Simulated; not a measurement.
# GeLiPd2, a composed functional: a self-consistent calculation at fixed positions

Program: an electronic-structure code (development build), plane waves with its own PAW datasets. The cell is a known structure type with other elements put in, then strained and with its atoms displaced. It was generated, and needn't be a real material.

## Input

Lengths are in Å, energies in eV and positions fractional. Keys for the starting density, mixing and convergence are left out.

```yaml
crystal:
  lattice:
    - [-0.082063, 3.00769, 2.991499]
    - [2.978773, -0.059415, 2.968851]
    - [3.003713, 3.009982, -0.084355]
  atoms:
    - { symbol: Ge, position: [0.983917, 0.004876, 0.001121] }
    - { symbol: Li, position: [0.482372, 0.503822, 0.484415] }
    - { symbol: Pd, position: [0.249804, 0.239329, 0.248203] }
    - { symbol: Pd, position: [0.74897, 0.725144, 0.732314] }
kpoints:
  mp_grid: { grid: [5, 5, 5], shift: [0.0, 0.0, 0.0] }
magnetization:
  spin_polarized: false
scf:
  occupations: { method: fermi_dirac }
  lower_state_search: "off"
hamiltonian:
  pseudopotentials: { kind: paw }
  xc: { exchange: { rpw86: 0.79, b88: 0.21 }, correlation: lyp }
basis:
  ecutwfc: 420
```

## Result

- Free energy: -18547.8859 eV per cell, -4636.9715 eV per atom (its zero depends on the PAW datasets)
- Energy extrapolated to zero smearing: -18547.8590 eV per cell
- Valence electrons: 53
- k-points at the start of the run: 63
- Spin: not polarised

Electrons near each atom are the smooth valence density's integral over a sphere (radii in Å: Ge 1.40, Li 1.40, Pd 1.40). The spheres may overlap, only waves up to 11 Å⁻¹ are summed, and the values aren't ionic charges.

| Atom | Electrons |
|---|---|
| Ge 1 | 13.14 |
| Li 2 | 3.14 |
| Pd 3 | 17.47 |
| Pd 4 | 17.45 |

Long-wave Fourier components of the smooth valence density, as its integral over the cell times exp(-iG·r), in electrons:

| h k l | d, Å | Re | Im |
|---|---|---|---|
| 0 0 1 | 3.542 | 7.17 | -0.35 |
| 1 0 0 | 3.539 | 8.35 | 0.82 |
| 0 1 0 | 3.503 | 7.26 | -0.39 |
| 1 1 1 | 3.413 | 10.8 | 0.73 |
| 1 0 1 | 3.038 | -12.0 | -0.21 |
| 0 1 1 | 3.030 | -11.5 | -4.29 |
| 1 1 0 | 3.020 | -11.7 | -1.86 |
| 1 0 -1 | 2.179 | 26.0 | -0.10 |
| 1 -1 0 | 2.167 | 25.7 | -0.56 |
| 0 1 -1 | 2.164 | 25.8 | 0.46 |
| 1 1 2 | 2.125 | 24.6 | 4.62 |
| 2 1 1 | 2.120 | 24.8 | 4.57 |
| 1 2 1 | 2.102 | 24.2 | 4.97 |
| 1 -1 -1 | 1.852 | 4.14 | 1.11 |

This state isn't known to be the ground state.
